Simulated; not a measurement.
# O4IPrBi2Ge, PBE: a self-consistent calculation at fixed positions

Program: an electronic-structure code (development build), plane waves with its own PAW datasets. The cell is a crystal's, with a point defect. It was generated, and needn't be a real material.

## Input

Lengths are in Å, energies in eV and positions fractional. Keys for the starting density, mixing and convergence are left out.

```yaml
crystal:
  lattice:
    - [4.149025, 0.004152, 0.004972]
    - [0.004152, 4.1696, -0.016854]
    - [0.01205, -0.040845, 9.965277]
  atoms:
    - { symbol: O, position: [0.51284, 0.028429, 0.836004] }
    - { symbol: O, position: [0.020928, 0.522874, 0.855924] }
    - { symbol: O, position: [0.520037, 0.003342, 0.156665] }
    - { symbol: O, position: [0.000667, 0.503607, 0.144717] }
    - { symbol: I, position: [0.019573, 0.992876, 0.485305] }
    - { symbol: Pr, position: [0.986925, 0.039012, 0.995895] }
    - { symbol: Bi, position: [0.490256, 0.487421, 0.740685] }
    - { symbol: Bi, position: [0.472626, 0.50422, 0.27035] }
    - { symbol: Ge, position: [0.452308, 0.523465, 0.485547] }
kpoints:
  mp_grid: { grid: [4, 4, 2], shift: [0.5, 0.5, 0.5] }
magnetization:
  spin_polarized: false
scf:
  occupations: { method: fermi_dirac }
  lower_state_search: "off"
hamiltonian:
  pseudopotentials: { kind: paw }
  xc: pbe
basis:
  ecutwfc: 420
```

## Result

- Free energy: -45802.6797 eV per cell, -5089.1866 eV per atom (its zero depends on the PAW datasets)
- Energy extrapolated to zero smearing: -45802.4177 eV per cell
- Valence electrons: 98
- k-points at the start of the run: 16
- Spin: not polarised

Electrons near each atom are the smooth valence density's integral over a sphere (radii in Å: O 0.95, I 1.40, Pr 1.40, Bi 1.40, Ge 1.40). The spheres may overlap, only waves up to 11 Å⁻¹ are summed, and the values aren't ionic charges.

| Atom | Electrons |
|---|---|
| O 1 | 5.61 |
| O 2 | 5.59 |
| O 3 | 5.55 |
| O 4 | 5.55 |
| I 5 | 15.11 |
| Pr 6 | 10.26 |
| Bi 7 | 12.82 |
| Bi 8 | 12.99 |
| Ge 9 | 13.61 |

Long-wave Fourier components of the smooth valence density, as its integral over the cell times exp(-iG·r), in electrons:

| h k l | d, Å | Re | Im |
|---|---|---|---|
| 0 0 1 | 9.965 | -6.56 | -2.20 |
| 0 0 2 | 4.982 | 4.64 | 6.47 |
| 0 1 0 | 4.170 | -11.4 | -0.41 |
| 1 0 0 | 4.149 | -10.6 | -6.19 |
| 0 1 -1 | 3.858 | 5.63 | -4.09 |
| 0 1 1 | 3.835 | 8.49 | -3.80 |
| 1 0 1 | 3.834 | 7.83 | 5.32 |
| 1 0 -1 | 3.827 | 9.44 | 6.00 |
| 0 0 3 | 3.322 | -27.6 | -6.40 |
| 0 1 -2 | 3.211 | 21.5 | 1.97 |
| 1 0 2 | 3.192 | 26.8 | -2.56 |
| 0 1 2 | 3.185 | 20.7 | 0.20 |
| 1 0 -2 | 3.184 | 23.0 | -1.68 |
| 1 1 0 | 2.944 | 22.6 | 5.10 |

This state isn't known to be the ground state.
